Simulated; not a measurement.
# In2Tm4, r2SCAN: a self-consistent calculation at fixed positions

Program: an electronic-structure code (development build), plane waves with its own PAW datasets. The cell is a crystal's, with a point defect. It was generated, and needn't be a real material.

## Input

Lengths are in Å, energies in eV and positions fractional. Keys for the starting density, mixing and convergence are left out.

```yaml
crystal:
  lattice:
    - [5.496234, 0.021185, 0.048072]
    - [-2.72977, 4.567592, -0.02275]
    - [0.06035, 0.001865, 6.640139]
  atoms:
    - { symbol: In, position: [0.337882, 0.665446, 0.247659] }
    - { symbol: Tm, position: [0.670813, 0.334867, 0.755496] }
    - { symbol: Tm, position: [0.326259, 0.653018, 0.745023] }
    - { symbol: In, position: [0.676484, 0.338886, 0.252268] }
    - { symbol: Tm, position: [0.99048, 0.969706, 0.004565] }
    - { symbol: Tm, position: [0.011468, 0.007422, 0.507157] }
kpoints:
  mp_grid: { grid: [4, 4, 3], shift: [0.0, 0.0, 0.5] }
magnetization:
  spin_polarized: false
scf:
  occupations: { method: fermi_dirac }
  lower_state_search: standard
hamiltonian:
  pseudopotentials: { kind: paw }
  xc: r2scan
basis:
  ecutwfc: 500
```

## Result

- Free energy: -62912.6309 eV per cell, -10485.4385 eV per atom (its zero depends on the PAW datasets)
- Energy extrapolated to zero smearing: -62912.0634 eV per cell
- Valence electrons: 118
- k-points at the start of the run: 26
- Spin: not polarised

Electrons near each atom are the smooth valence density's integral over a sphere (radii in Å: In 1.40, Tm 1.40). The spheres may overlap, only waves up to 11 Å⁻¹ are summed, and the values aren't ionic charges.

| Atom | Electrons |
|---|---|
| In 1 | 11.43 |
| Tm 2 | 20.98 |
| Tm 3 | 20.98 |
| In 4 | 11.44 |
| Tm 5 | 20.87 |
| Tm 6 | 20.86 |

Long-wave Fourier components of the smooth valence density, as its integral over the cell times exp(-iG·r), in electrons:

| h k l | d, Å | Re | Im |
|---|---|---|---|
| 0 0 1 | 6.639 | 0.09 | 19.3 |
| 1 0 0 | 4.728 | 10.4 | 0.06 |
| 1 -1 0 | 4.696 | 9.33 | -2.13 |
| 0 1 0 | 4.578 | 6.67 | 2.09 |
| 1 0 1 | 3.880 | 0.63 | -4.27 |
| 1 -1 1 | 3.861 | -0.44 | -10.6 |
| 1 0 -1 | 3.823 | -0.67 | 10.6 |
| 1 -1 -1 | 3.807 | 0.07 | 5.29 |
| 0 1 1 | 3.770 | 0.70 | -5.88 |
| 0 1 -1 | 3.768 | -1.27 | 12.7 |
| 0 0 2 | 3.320 | -16.6 | -2.34 |
| 2 -1 0 | 2.748 | 73.6 | -4.18 |
| 1 0 2 | 2.737 | 48.2 | -2.57 |
| 1 -1 2 | 2.730 | 52.8 | -5.23 |

This state isn't known to be the ground state.
